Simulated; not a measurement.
# O6NdNbBa2, PBE +U: a self-consistent calculation at fixed positions

Program: an electronic-structure code (development build), plane waves with its own PAW datasets. The cell matches entry 1528499 of the Crystallography Open Database, at 1.027 times its volume per atom.

## Input

Lengths are in Å, energies in eV and positions fractional. Keys for the starting density, mixing and convergence are left out.

```yaml
crystal:
  lattice:
    - [3.056212, 3.049292, 4.307034]
    - [3.056212, -3.049292, 4.307034]
    - [3.076368, 3.049292, -4.307034]
  atoms:
    - { symbol: O, position: [0.292, 0.953, 0.193] }
    - { symbol: O, position: [0.24, 0.515, 0.807] }
    - { symbol: O, position: [0.708, 0.047, 0.807] }
    - { symbol: O, position: [0.76, 0.485, 0.193] }
    - { symbol: Nd, position: [0.0, 0.5, 0.5], spin: 3.0 }
    - { symbol: O, position: [0.276, 0.547, 0.271] }
    - { symbol: O, position: [0.724, 0.453, 0.729] }
    - { symbol: Nb, position: [0.5, 0.5, 0.0], spin: 1.0 }
    - { symbol: Ba, position: [0.7509, 0.9981, 0.2472] }
    - { symbol: Ba, position: [0.2491, 0.0019, 0.7528] }
kpoints:
  mp_grid: { grid: [4, 4, 4], shift: [0.0, 0.0, 0.0] }
magnetization:
  spin_polarized: true
scf:
  occupations: { method: fermi_dirac }
hamiltonian:
  pseudopotentials: { kind: paw }
  xc: pbe
  hubbard:
    projectors: atomic
    sites:
      - { species: Nb, l: d, u_eff: 3.84 }
      - { species: Nd, l: f, u_eff: 7.35 }
    double_counting: amf
basis:
  ecutwfc: 420
```

## Result

- Free energy: -27208.9766 eV per cell, -2720.8977 eV per atom (its zero depends on the PAW datasets)
- Energy extrapolated to zero smearing: -27208.9766 eV per cell
- Valence electrons: 83
- k-points at the start of the run: 24
- Spin: collinear
- Total spin moment of the cell: about 1.0 μB

Electrons near each atom are the smooth valence density's integral over a sphere (radii in Å: O 0.95, Nd 1.40, Nb 1.40, Ba 1.40). The spheres may overlap, only waves up to 11 Å⁻¹ are summed, and the values aren't ionic charges. The spin moments are the program's own, from other spheres that don't overlap.

| Atom | Electrons | Spin moment, μB |
|---|---|---|
| O 1 | 5.71 | 0.00 |
| O 2 | 5.71 | 0.00 |
| O 3 | 5.71 | 0.00 |
| O 4 | 5.71 | 0.00 |
| Nd 5 | 11.58 | 0.93 |
| O 6 | 5.72 | 0.00 |
| O 7 | 5.72 | 0.00 |
| Nb 8 | 12.24 | 0.00 |
| Ba 9 | 7.35 | 0.00 |
| Ba 10 | 7.35 | 0.00 |

Long-wave Fourier components of the smooth valence density, as its integral over the cell times exp(-iG·r), in electrons:

| h k l | d, Å | Re | Im |
|---|---|---|---|
| 0 0 1 | 5.001 | 6.15 | 0.00 |
| 1 1 0 | 4.990 | 5.12 | 0.00 |
| 1 0 0 | 4.977 | -3.49 | 0.00 |
| 0 1 -1 | 4.977 | -3.49 | 0.00 |
| 0 1 0 | 4.324 | -17.6 | 0.00 |
| 1 0 1 | 4.324 | -17.6 | 0.00 |
| 1 1 -1 | 4.307 | 17.1 | 0.00 |
| 1 1 1 | 3.066 | 11.2 | 0.00 |
| 0 1 -2 | 3.054 | -12.2 | 0.00 |
| 1 0 -1 | 3.054 | -12.2 | 0.00 |
| 1 -1 1 | 3.049 | 11.6 | 0.00 |
| 2 1 0 | 3.049 | -12.8 | 0.00 |
| 1 2 -1 | 3.049 | -12.8 | 0.00 |
| 0 1 1 | 2.612 | 4.79 | 0.00 |

This state isn't known to be the ground state. An open f shell has many self-consistent states, and a run often ends in a higher one.
